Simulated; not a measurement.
# Er4As3Te3, RPBE: a self-consistent calculation at fixed positions

Program: an electronic-structure code (development build), plane waves with its own PAW datasets. The system is an isolated atom, molecule or cluster in a periodic box.

## Input

Lengths are in Å, energies in eV and positions fractional. Keys for the starting density, mixing and convergence are left out.

```yaml
crystal:
  lattice:
    - [16.942326, 0.0, 0.0]
    - [0.0, 16.643928, 0.0]
    - [0.0, 0.0, 17.012274]
  atoms:
    - { symbol: Er, position: [0.622712612, 0.463078093, 0.411254387] }
    - { symbol: As, position: [0.486967469, 0.51789669, 0.514864139] }
    - { symbol: Te, position: [0.515505, 0.585285523, 0.341124849] }
    - { symbol: Er, position: [0.375010375, 0.638142503, 0.447904797] }
    - { symbol: Te, position: [0.342533227, 0.645708688, 0.622102374] }
    - { symbol: Te, position: [0.657466773, 0.598037368, 0.521187312] }
    - { symbol: Er, position: [0.5184264, 0.651325735, 0.628905963] }
    - { symbol: Er, position: [0.463715644, 0.348674265, 0.547003406] }
    - { symbol: As, position: [0.349980325, 0.468896037, 0.479638585] }
    - { symbol: As, position: [0.49447295, 0.482359155, 0.658875151] }
kpoints:
  mp_grid: { grid: [1, 1, 1], shift: [0.0, 0.0, 0.0] }
magnetization:
  spin_polarized: false
scf:
  occupations: { method: fermi_dirac }
  lower_state_search: "off"
hamiltonian:
  pseudopotentials: { kind: paw }
  xc: rpbe
total_charge: 1
basis:
  ecutwfc: 420
```

## Result

- Free energy: -83942.1143 eV per cell, -8394.2114 eV per atom (its zero depends on the PAW datasets)
- Energy extrapolated to zero smearing: -83940.8982 eV per cell
- Valence electrons: 180
- k-points at the start of the run: 1
- Spin: not polarised

Electrons near each atom are the smooth valence density's integral over a sphere (radii in Å: Er 1.40, As 1.40, Te 1.40). The spheres may overlap, only waves up to 11 Å⁻¹ are summed, and the values aren't ionic charges.

| Atom | Electrons |
|---|---|
| Er 1 | 19.97 |
| As 2 | 14.09 |
| Te 3 | 14.08 |
| Er 4 | 19.95 |
| Te 5 | 14.06 |
| Te 6 | 14.08 |
| Er 7 | 19.96 |
| Er 8 | 19.96 |
| As 9 | 13.85 |
| As 10 | 13.87 |

Long-wave Fourier components of the smooth valence density, as its integral over the cell times exp(-iG·r), in electrons:

| h k l | d, Å | Re | Im |
|---|---|---|---|
| 0 0 1 | 17.012 | -146 | 15.3 |
| 1 0 0 | 16.942 | -144 | -14.9 |
| 0 1 0 | 16.644 | -140 | 38.4 |
| 1 0 1 | 12.005 | 125 | -1.42 |
| 1 0 -1 | 12.005 | 104 | 28.1 |
| 0 1 1 | 11.897 | 107 | -32.8 |
| 0 1 -1 | 11.897 | 120 | -20.5 |
| 1 1 0 | 11.873 | 120 | -20.0 |
| 1 -1 0 | 11.873 | 103 | 32.3 |
| 1 1 1 | 9.736 | -99.0 | 17.0 |
| 1 1 -1 | 9.736 | -89.1 | 3.79 |
| 1 -1 1 | 9.736 | -94.2 | -14.9 |
| 1 -1 -1 | 9.736 | -71.4 | -30.4 |
| 0 0 2 | 8.506 | 71.7 | -18.5 |

This state isn't known to be the ground state.
